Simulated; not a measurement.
# O4Na4Pd4, r2SCAN: a self-consistent calculation at fixed positions

Program: an electronic-structure code (development build), plane waves with its own PAW datasets. The cell is a known structure type with other elements put in, at an estimated volume. It was generated, and needn't be a real material.

## Input

Lengths are in Å, energies in eV and positions fractional. Keys for the starting density, mixing and convergence are left out.

```yaml
crystal:
  lattice:
    - [0.0, 0.0, 4.768609]
    - [4.52793, -4.52793, 2.384304]
    - [4.52793, 4.52793, -2.384304]
  atoms:
    - { symbol: O, position: [0.0, 0.2917, 0.2917] }
    - { symbol: O, position: [0.2917, 0.7083, 0.2917] }
    - { symbol: O, position: [0.0, 0.7083, 0.7083] }
    - { symbol: O, position: [0.7083, 0.2917, 0.7083] }
    - { symbol: Na, position: [0.1736, 0.3264, 0.6736] }
    - { symbol: Na, position: [0.5, 0.3264, 0.3264] }
    - { symbol: Na, position: [0.8264, 0.6736, 0.3264] }
    - { symbol: Na, position: [0.5, 0.6736, 0.6736] }
    - { symbol: Pd, position: [0.1483, 0.0, 0.2966] }
    - { symbol: Pd, position: [0.1483, 0.7034, 0.0] }
    - { symbol: Pd, position: [0.8517, 0.0, 0.7034] }
    - { symbol: Pd, position: [0.8517, 0.2966, 0.0] }
kpoints:
  mp_grid: { grid: [4, 3, 3], shift: [0.0, 0.5, 0.5] }
magnetization:
  spin_polarized: false
scf:
  occupations: { method: fermi_dirac, width: 0.039 }
  lower_state_search: "off"
hamiltonian:
  pseudopotentials: { kind: paw }
  xc: r2scan
basis:
  ecutwfc: 500
```

## Result

- Free energy: -36170.0657 eV per cell, -3014.1721 eV per atom (its zero depends on the PAW datasets)
- Energy extrapolated to zero smearing: -36170.0329 eV per cell
- Valence electrons: 132
- k-points at the start of the run: 14
- Spin: not polarised

Electrons near each atom are the smooth valence density's integral over a sphere (radii in Å: O 0.95, Na 1.40, Pd 1.40). The spheres may overlap, only waves up to 11 Å⁻¹ are summed, and the values aren't ionic charges.

| Atom | Electrons |
|---|---|
| O 1 | 5.80 |
| O 2 | 5.80 |
| O 3 | 5.80 |
| O 4 | 5.80 |
| Na 5 | 8.34 |
| Na 6 | 8.34 |
| Na 7 | 8.34 |
| Na 8 | 8.34 |
| Pd 9 | 17.79 |
| Pd 10 | 17.79 |
| Pd 11 | 17.79 |
| Pd 12 | 17.79 |

Long-wave Fourier components of the smooth valence density, as its integral over the cell times exp(-iG·r), in electrons:

| h k l | d, Å | Re | Im |
|---|---|---|---|
| 0 0 1 | 6.404 | 2.03 | 0.00 |
| 0 1 0 | 6.404 | 2.03 | 0.00 |
| 0 1 1 | 4.528 | -9.02 | 0.00 |
| 0 1 -1 | 4.528 | -9.02 | 0.00 |
| 1 0 0 | 4.219 | 33.7 | 0.00 |
| 1 0 -1 | 4.219 | 33.7 | 0.00 |
| 1 1 0 | 4.219 | 33.7 | 0.00 |
| 1 1 -1 | 4.219 | 33.6 | 0.00 |
| 0 0 2 | 3.202 | -27.4 | 0.00 |
| 0 2 0 | 3.202 | -27.4 | 0.00 |
| 1 0 1 | 3.087 | -4.40 | 0.00 |
| 1 0 -2 | 3.087 | -4.40 | 0.00 |
| 1 1 1 | 3.087 | -4.40 | 0.00 |
| 1 1 -2 | 3.087 | -4.41 | 0.00 |

This state isn't known to be the ground state.
